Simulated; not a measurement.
# V2Br6, a composed functional: a self-consistent calculation at fixed positions

Program: an electronic-structure code (development build), plane waves with its own PAW datasets. The cell is a known structure type with other elements put in, then strained and with its atoms displaced. It was generated, and needn't be a real material.

## Input

Lengths are in Å, energies in eV and positions fractional. Keys for the starting density, mixing and convergence are left out.

```yaml
crystal:
  lattice:
    - [3.095456, 5.297334, 0.035747]
    - [-3.11752, 5.310072, 0.020887]
    - [-3.095879, 1.805703, 5.975024]
  atoms:
    - { symbol: V, position: [0.301987, 0.367561, 0.0258] }
    - { symbol: V, position: [0.644069, 0.620118, 0.995774] }
    - { symbol: Br, position: [0.124701, 0.097449, 0.204695] }
    - { symbol: Br, position: [0.760257, 0.844846, 0.240723] }
    - { symbol: Br, position: [0.486457, 0.45143, 0.247307] }
    - { symbol: Br, position: [0.89846, 0.829831, 0.743362] }
    - { symbol: Br, position: [0.238691, 0.156248, 0.777241] }
    - { symbol: Br, position: [0.577265, 0.451964, 0.800246] }
kpoints:
  mp_grid: { grid: [4, 4, 3], shift: [0.5, 0.0, 0.0] }
magnetization:
  spin_polarized: false
scf:
  occupations: { method: fermi_dirac, width: 0.0443 }
  lower_state_search: "off"
hamiltonian:
  pseudopotentials: { kind: paw }
  xc: { exchange: r2scan, correlation: pbe }
basis:
  ecutwfc: 500
```

## Result

- Free energy: -22592.6232 eV per cell, -2824.0779 eV per atom (its zero depends on the PAW datasets)
- Energy extrapolated to zero smearing: -22592.6021 eV per cell
- Valence electrons: 68
- k-points at the start of the run: 24
- Spin: not polarised

Electrons near each atom are the smooth valence density's integral over a sphere (radii in Å: V 1.40, Br 1.40). The spheres may overlap, only waves up to 11 Å⁻¹ are summed, and the values aren't ionic charges.

| Atom | Electrons |
|---|---|
| V 1 | 12.33 |
| V 2 | 12.50 |
| Br 3 | 6.22 |
| Br 4 | 6.12 |
| Br 5 | 6.50 |
| Br 6 | 6.16 |
| Br 7 | 6.15 |
| Br 8 | 6.35 |

Long-wave Fourier components of the smooth valence density, as its integral over the cell times exp(-iG·r), in electrons:

| h k l | d, Å | Re | Im |
|---|---|---|---|
| 0 0 1 | 5.973 | 26.8 | -1.62 |
| 0 1 1 | 5.146 | -15.3 | -2.96 |
| 1 0 0 | 5.141 | -11.2 | -0.35 |
| 1 1 0 | 5.071 | -4.44 | -0.26 |
| 0 1 0 | 4.604 | -11.9 | -1.93 |
| 1 1 1 | 4.585 | -3.86 | -3.95 |
| 1 0 -1 | 4.575 | -9.38 | -4.18 |
| 1 0 1 | 3.451 | -9.76 | -0.64 |
| 0 1 2 | 3.442 | -15.7 | -1.32 |
| 1 1 -1 | 3.404 | -5.10 | -2.38 |
| 1 -1 -1 | 3.106 | 12.3 | 3.27 |
| 1 2 1 | 3.078 | 4.84 | -0.23 |
| 2 1 0 | 3.067 | 2.58 | 6.27 |
| 0 0 2 | 2.986 | 0.36 | -1.74 |

This state isn't known to be the ground state.
